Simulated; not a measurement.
# B2Co3Y, r2SCAN: a self-consistent calculation at fixed positions

Program: an electronic-structure code (development build), plane waves with its own PAW datasets. The cell is strained, with displaced atoms. It was generated, and needn't be a real material.

## Input

Lengths are in Å, energies in eV and positions fractional. Keys for the starting density, mixing and convergence are left out.

```yaml
crystal:
  lattice:
    - [2.590597, 4.472118, 0.004892]
    - [-2.606552, 4.48133, 0.000614]
    - [0.002577, 0.001915, 3.120758]
  atoms:
    - { symbol: B, position: [0.308662, 0.342047, 0.025313] }
    - { symbol: B, position: [0.663701, 0.679843, 0.040661] }
    - { symbol: Co, position: [0.511771, 0.479004, 0.525249] }
    - { symbol: Co, position: [0.465223, 0.007314, 0.559718] }
    - { symbol: Co, position: [0.965243, 0.530707, 0.51233] }
    - { symbol: "Y", position: [0.008055, 0.996345, 0.946347] }
kpoints:
  mp_grid: { grid: [4, 4, 6], shift: [0.5, 0.5, 0.0] }
magnetization:
  spin_polarized: false
scf:
  occupations: { method: cold, width: 0.1625 }
  lower_state_search: "off"
hamiltonian:
  pseudopotentials: { kind: paw }
  xc: r2scan
basis:
  ecutwfc: 500
```

## Result

- Free energy: -19568.7427 eV per cell, -3261.4571 eV per atom (its zero depends on the PAW datasets)
- Energy extrapolated to zero smearing: -19568.7467 eV per cell
- Valence electrons: 68
- k-points at the start of the run: 48
- Spin: not polarised

Electrons near each atom are the smooth valence density's integral over a sphere (radii in Å: B 1.15, Co 1.39, Y 1.40). The spheres may overlap, only waves up to 11 Å⁻¹ are summed, and the values aren't ionic charges.

| Atom | Electrons |
|---|---|
| B 1 | 2.77 |
| B 2 | 2.86 |
| Co 3 | 17.01 |
| Co 4 | 17.13 |
| Co 5 | 17.19 |
| Y 6 | 8.95 |

Long-wave Fourier components of the smooth valence density, as its integral over the cell times exp(-iG·r), in electrons:

| h k l | d, Å | Re | Im |
|---|---|---|---|
| 0 1 0 | 4.502 | -8.85 | 0.53 |
| 1 0 0 | 4.488 | -9.00 | 0.55 |
| 1 1 0 | 4.477 | -9.39 | -2.31 |
| 0 0 1 | 3.121 | -29.6 | 9.00 |
| 1 -1 0 | 2.599 | -4.24 | -10.1 |
| 1 2 0 | 2.592 | -5.23 | -5.74 |
| 2 1 0 | 2.584 | -5.93 | 1.62 |
| 0 1 -1 | 2.566 | 14.6 | -3.28 |
| 1 0 1 | 2.565 | 14.5 | -4.80 |
| 0 1 1 | 2.564 | 15.3 | 3.14 |
| 1 1 1 | 2.562 | 14.2 | -0.22 |
| 1 0 -1 | 2.560 | 13.0 | 2.18 |
| 1 1 -1 | 2.559 | 13.0 | 2.95 |
| 0 2 0 | 2.251 | 33.0 | -1.95 |

This state isn't known to be the ground state.
